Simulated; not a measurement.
# Li12Sb4, a composed functional: a self-consistent calculation at fixed positions

Program: an electronic-structure code (development build), plane waves with its own PAW datasets. The cell is a slab in vacuum. It was generated, and needn't be a real material.

## Input

Lengths are in Å, energies in eV and positions fractional. Keys for the starting density, mixing and convergence are left out.

```yaml
crystal:
  lattice:
    - [4.630245, 0.0, 0.0]
    - [2.065963, 4.103771, 0.0]
    - [0.0, 0.0, 31.49200802]
  atoms:
    - { symbol: Li, position: [0.371057, 0.350225, 0.31696317] }
    - { symbol: Li, position: [0.680184, 0.670133, 0.42836212] }
    - { symbol: Li, position: [0.999929, 0.923261, 0.55148074] }
    - { symbol: Li, position: [0.375795, 0.279352, 0.67504922] }
    - { symbol: Li, position: [0.003277, 0.056837, 0.37399552] }
    - { symbol: Li, position: [0.347748, 0.317464, 0.48422258] }
    - { symbol: Li, position: [0.63851, 0.653787, 0.61833364] }
    - { symbol: Li, position: [0.907955, 0.984027, 0.73009025] }
    - { symbol: Sb, position: [0.974583, 0.089405, 0.26990975] }
    - { symbol: Sb, position: [0.346469, 0.347021, 0.39994744] }
    - { symbol: Sb, position: [0.729515, 0.65811, 0.52321775] }
    - { symbol: Sb, position: [0.084077, 0.953736, 0.63711218] }
    - { symbol: Li, position: [0.732338, 0.683047, 0.34828899] }
    - { symbol: Li, position: [0.015515, 0.008629, 0.45960689] }
    - { symbol: Li, position: [0.465194, 0.348883, 0.56968002] }
    - { symbol: Li, position: [0.676396, 0.57629, 0.7043049] }
kpoints:
  mp_grid: { grid: [4, 5, 1], shift: [0.0, 0.0, 0.0] }
magnetization:
  spin_polarized: false
scf:
  occupations: { method: fermi_dirac }
  lower_state_search: "off"
hamiltonian:
  pseudopotentials: { kind: paw }
  xc: { exchange: b88, correlation: pbe }
efield:
  axis: 3
  dipole_correction: true
basis:
  ecutwfc: 420
```

## Result

- Free energy: -28485.3077 eV per cell, -1780.3317 eV per atom (its zero depends on the PAW datasets)
- Energy extrapolated to zero smearing: -28485.2144 eV per cell
- Valence electrons: 96
- k-points at the start of the run: 11
- Spin: not polarised

Electrons near each atom are the smooth valence density's integral over a sphere (radii in Å: Li 1.40, Sb 1.40). The spheres may overlap, only waves up to 11 Å⁻¹ are summed, and the values aren't ionic charges.

| Atom | Electrons |
|---|---|
| Li 1 | 2.66 |
| Li 2 | 2.73 |
| Li 3 | 2.99 |
| Li 4 | 2.64 |
| Li 5 | 2.75 |
| Li 6 | 2.73 |
| Li 7 | 2.85 |
| Li 8 | 2.41 |
| Sb 9 | 12.88 |
| Sb 10 | 13.28 |
| Sb 11 | 13.26 |
| Sb 12 | 13.21 |
| Li 13 | 2.51 |
| Li 14 | 2.49 |
| Li 15 | 2.60 |
| Li 16 | 2.49 |

Long-wave Fourier components of the smooth valence density, as its integral over the cell times exp(-iG·r), in electrons:

| h k l | d, Å | Re | Im |
|---|---|---|---|
| 0 0 1 | 31.492 | -62.2 | -7.00 |
| 0 0 2 | 15.746 | 3.87 | -0.65 |
| 0 0 3 | 10.497 | 16.2 | 8.35 |
| 0 0 4 | 7.873 | -2.36 | 0.18 |
| 0 0 5 | 6.298 | -3.23 | -10.0 |
| 0 0 6 | 5.249 | -4.06 | -0.64 |
| 0 0 7 | 4.499 | -1.30 | 22.0 |
| 1 0 0 | 4.136 | 11.0 | 1.20 |
| 0 1 0 | 4.104 | 6.80 | -3.17 |
| 1 0 1 | 4.101 | -2.80 | -2.96 |
| 1 0 -1 | 4.101 | 2.31 | 0.44 |
| 0 1 1 | 4.069 | -11.8 | -1.47 |
| 0 1 -1 | 4.069 | 17.9 | -3.98 |
| 1 0 2 | 4.000 | -8.32 | -3.80 |

This state isn't known to be the ground state.
